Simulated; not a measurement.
# CNOSH5, PBE: a self-consistent calculation at fixed positions

Program: an electronic-structure code (development build), plane waves with its own PAW datasets. The system is an isolated atom, molecule or cluster in a periodic box.

## Input

Lengths are in Å, energies in eV and positions fractional. Keys for the starting density, mixing and convergence are left out.

```yaml
crystal:
  lattice:
    - [12.513775, 0.0, 0.0]
    - [0.0, 12.529773, 0.0]
    - [0.0, 0.0, 12.931045]
  atoms:
    - { symbol: C, position: [0.457067009, 0.541858874, 0.583993993] }
    - { symbol: "N", position: [0.479783881, 0.560823933, 0.468699407] }
    - { symbol: O, position: [0.454168969, 0.466392822, 0.429217388] }
    - { symbol: S, position: [0.551375826, 0.38456266, 0.411710967] }
    - { symbol: H, position: [0.519987109, 0.485661691, 0.607739586] }
    - { symbol: H, position: [0.474504683, 0.61543734, 0.627370963] }
    - { symbol: H, position: [0.385054318, 0.505033057, 0.602614761] }
    - { symbol: H, position: [0.553100989, 0.573533565, 0.463453606] }
    - { symbol: H, position: [0.614945682, 0.452403086, 0.372629037] }
kpoints:
  mp_grid: { grid: [1, 1, 1], shift: [0.0, 0.0, 0.0] }
magnetization:
  spin_polarized: false
scf:
  occupations: { method: fixed }
  lower_state_search: "off"
hamiltonian:
  pseudopotentials: { kind: paw }
  xc: pbe
basis:
  ecutwfc: 420
```

## Result

- Free energy: -2180.3424 eV per cell, -242.2603 eV per atom (its zero depends on the PAW datasets)
- Valence electrons: 26
- k-points at the start of the run: 1
- Spin: not polarised

Electrons near each atom are the smooth valence density's integral over a sphere (radii in Å: C 1.06, N 1.02, O 0.95, S 1.32, H 0.66). The spheres may overlap, only waves up to 11 Å⁻¹ are summed, and the values aren't ionic charges.

| Atom | Electrons |
|---|---|
| C 1 | 4.63 |
| N 2 | 5.71 |
| O 3 | 6.07 |
| S 4 | 6.15 |
| H 5 | 0.88 |
| H 6 | 0.86 |
| H 7 | 0.93 |
| H 8 | 1.15 |
| H 9 | 0.86 |

Long-wave Fourier components of the smooth valence density, as its integral over the cell times exp(-iG·r), in electrons:

| h k l | d, Å | Re | Im |
|---|---|---|---|
| 0 0 1 | 12.931 | -22.2 | -3.66 |
| 0 1 0 | 12.530 | -22.7 | -1.51 |
| 1 0 0 | 12.514 | -23.9 | -1.36 |
| 0 1 1 | 8.998 | 16.4 | 3.81 |
| 0 1 -1 | 8.998 | 22.5 | -1.83 |
| 1 0 1 | 8.992 | 21.9 | 4.66 |
| 1 0 -1 | 8.992 | 19.1 | -1.96 |
| 1 1 0 | 8.854 | 22.5 | 2.88 |
| 1 -1 0 | 8.854 | 19.4 | 0.52 |
| 1 1 1 | 7.306 | -17.5 | -5.25 |
| 1 1 -1 | 7.306 | -20.9 | 0.56 |
| 1 -1 1 | 7.306 | -20.6 | -3.09 |
| 1 -1 -1 | 7.306 | -12.9 | 1.33 |
| 0 0 2 | 6.465 | 12.9 | 6.13 |

This state isn't known to be the ground state.
